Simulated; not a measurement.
# H2, PBE: a self-consistent calculation at fixed positions

Program: an electronic-structure code (development build), plane waves with its own PAW datasets. The system is an isolated atom, molecule or cluster in a periodic box.

## Input

Lengths are in Å, energies in eV and positions fractional. Keys for the starting density, mixing and convergence are left out.

```yaml
crystal:
  lattice:
    - [11.902347, 0.0, 0.0]
    - [0.0, 11.722742, 0.0]
    - [0.0, 0.0, 8.557436]
  atoms:
    - { symbol: H, position: [0.967231, 0.001965, 0.094738] }
    - { symbol: H, position: [0.988025, 0.059347, 0.094231] }
kpoints:
  mp_grid: { grid: [1, 1, 1], shift: [0.0, 0.0, 0.0] }
magnetization:
  spin_polarized: false
scf:
  occupations: { method: fermi_dirac }
  lower_state_search: "off"
hamiltonian:
  pseudopotentials: { kind: paw }
  xc: pbe
basis:
  ecutwfc: 420
```

## Result

- Free energy: -31.7236 eV per cell, -15.8618 eV per atom (its zero depends on the PAW datasets)
- Energy extrapolated to zero smearing: -31.7236 eV per cell
- Valence electrons: 2
- k-points at the start of the run: 1
- Spin: not polarised

Electrons near each atom are the smooth valence density's integral over a sphere (radii in Å: H 0.66). The spheres may overlap, only waves up to 11 Å⁻¹ are summed, and the values aren't ionic charges.

| Atom | Electrons |
|---|---|
| H 1 | 0.82 |
| H 2 | 0.82 |

Long-wave Fourier components of the smooth valence density, as its integral over the cell times exp(-iG·r), in electrons:

| h k l | d, Å | Re | Im |
|---|---|---|---|
| 1 0 0 | 11.902 | 1.92 | 0.27 |
| 0 1 0 | 11.723 | 1.89 | -0.37 |
| 0 0 1 | 8.557 | 1.57 | -1.06 |
| 1 1 0 | 8.352 | 1.85 | -0.10 |
| 1 -1 0 | 8.352 | 1.77 | 0.61 |
| 1 0 1 | 6.948 | 1.65 | -0.80 |
| 1 0 -1 | 6.948 | 1.36 | 1.23 |
| 0 1 1 | 6.912 | 1.28 | -1.29 |
| 0 1 -1 | 6.912 | 1.67 | 0.71 |
| 1 1 1 | 5.977 | 1.40 | -1.05 |
| 1 1 -1 | 5.977 | 1.50 | 0.90 |
| 1 -1 1 | 5.977 | 1.72 | -0.46 |
| 1 -1 -1 | 5.977 | 1.07 | 1.42 |
| 2 0 0 | 5.951 | 1.70 | 0.49 |

This state isn't known to be the ground state.
